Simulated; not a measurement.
# Ta2Sn5SiFe2, PBE: a self-consistent calculation at fixed positions

Program: an electronic-structure code (development build), plane waves with its own PAW datasets. The cell is a crystal's, with a point defect. It was generated, and needn't be a real material.

## Input

Lengths are in Å, energies in eV and positions fractional. Keys for the starting density, mixing and convergence are left out.

```yaml
crystal:
  lattice:
    - [6.827788, -0.002629, -0.002207]
    - [-0.001287, 3.345443, -0.000515]
    - [-3.017936, -0.000175, 8.67872]
  atoms:
    - { symbol: Ta, position: [0.330689, 0.343385, 0.298827] }
    - { symbol: Ta, position: [0.670114, 0.868595, 0.69482] }
    - { symbol: Sn, position: [0.950212, 0.332392, 0.19927] }
    - { symbol: Sn, position: [0.046333, 0.85157, 0.803056] }
    - { symbol: Sn, position: [0.483962, 0.865727, 0.16113] }
    - { symbol: Si, position: [0.509556, 0.374397, 0.851679] }
    - { symbol: Sn, position: [0.688655, 0.358444, 0.48803] }
    - { symbol: Sn, position: [0.282334, 0.861534, 0.507257] }
    - { symbol: Fe, position: [0.123362, 0.880693, 0.087537] }
    - { symbol: Fe, position: [0.871218, 0.367147, 0.907045] }
kpoints:
  mp_grid: { grid: [3, 5, 2], shift: [0.0, 0.0, 0.0] }
magnetization:
  spin_polarized: false
scf:
  occupations: { method: fermi_dirac }
  lower_state_search: "off"
hamiltonian:
  pseudopotentials: { kind: paw }
  xc: pbe
basis:
  ecutwfc: 420
```

## Result

- Free energy: -59571.4843 eV per cell, -5957.1484 eV per atom (its zero depends on the PAW datasets)
- Energy extrapolated to zero smearing: -59571.2952 eV per cell
- Valence electrons: 132
- k-points at the start of the run: 16
- Spin: not polarised

Electrons near each atom are the smooth valence density's integral over a sphere (radii in Å: Ta 1.40, Sn 1.40, Si 1.40, Fe 1.40). The spheres may overlap, only waves up to 11 Å⁻¹ are summed, and the values aren't ionic charges.

| Atom | Electrons |
|---|---|
| Ta 1 | 12.01 |
| Ta 2 | 11.76 |
| Sn 3 | 12.62 |
| Sn 4 | 12.66 |
| Sn 5 | 12.62 |
| Si 6 | 3.15 |
| Sn 7 | 12.67 |
| Sn 8 | 12.49 |
| Fe 9 | 16.38 |
| Fe 10 | 16.25 |

Long-wave Fourier components of the smooth valence density, as its integral over the cell times exp(-iG·r), in electrons:

| h k l | d, Å | Re | Im |
|---|---|---|---|
| 0 0 1 | 8.678 | 9.61 | -8.37 |
| 1 0 0 | 6.448 | 11.1 | -1.07 |
| 1 0 -1 | 6.253 | 49.5 | -8.39 |
| 1 0 1 | 4.514 | 4.87 | 7.53 |
| 0 0 2 | 4.339 | -4.40 | -6.68 |
| 1 0 -2 | 4.317 | 5.69 | -7.83 |
| 2 0 -1 | 3.410 | 17.7 | 10.1 |
| 0 1 0 | 3.345 | 7.64 | 3.46 |
| 2 0 0 | 3.224 | 1.66 | -0.67 |
| 1 0 2 | 3.152 | -8.84 | 6.05 |
| 2 0 -2 | 3.126 | -3.26 | 2.03 |
| 0 1 -1 | 3.122 | 12.5 | -0.74 |
| 0 1 1 | 3.121 | -6.49 | 5.61 |
| 1 0 -3 | 3.038 | 3.07 | 0.27 |

This state isn't known to be the ground state.
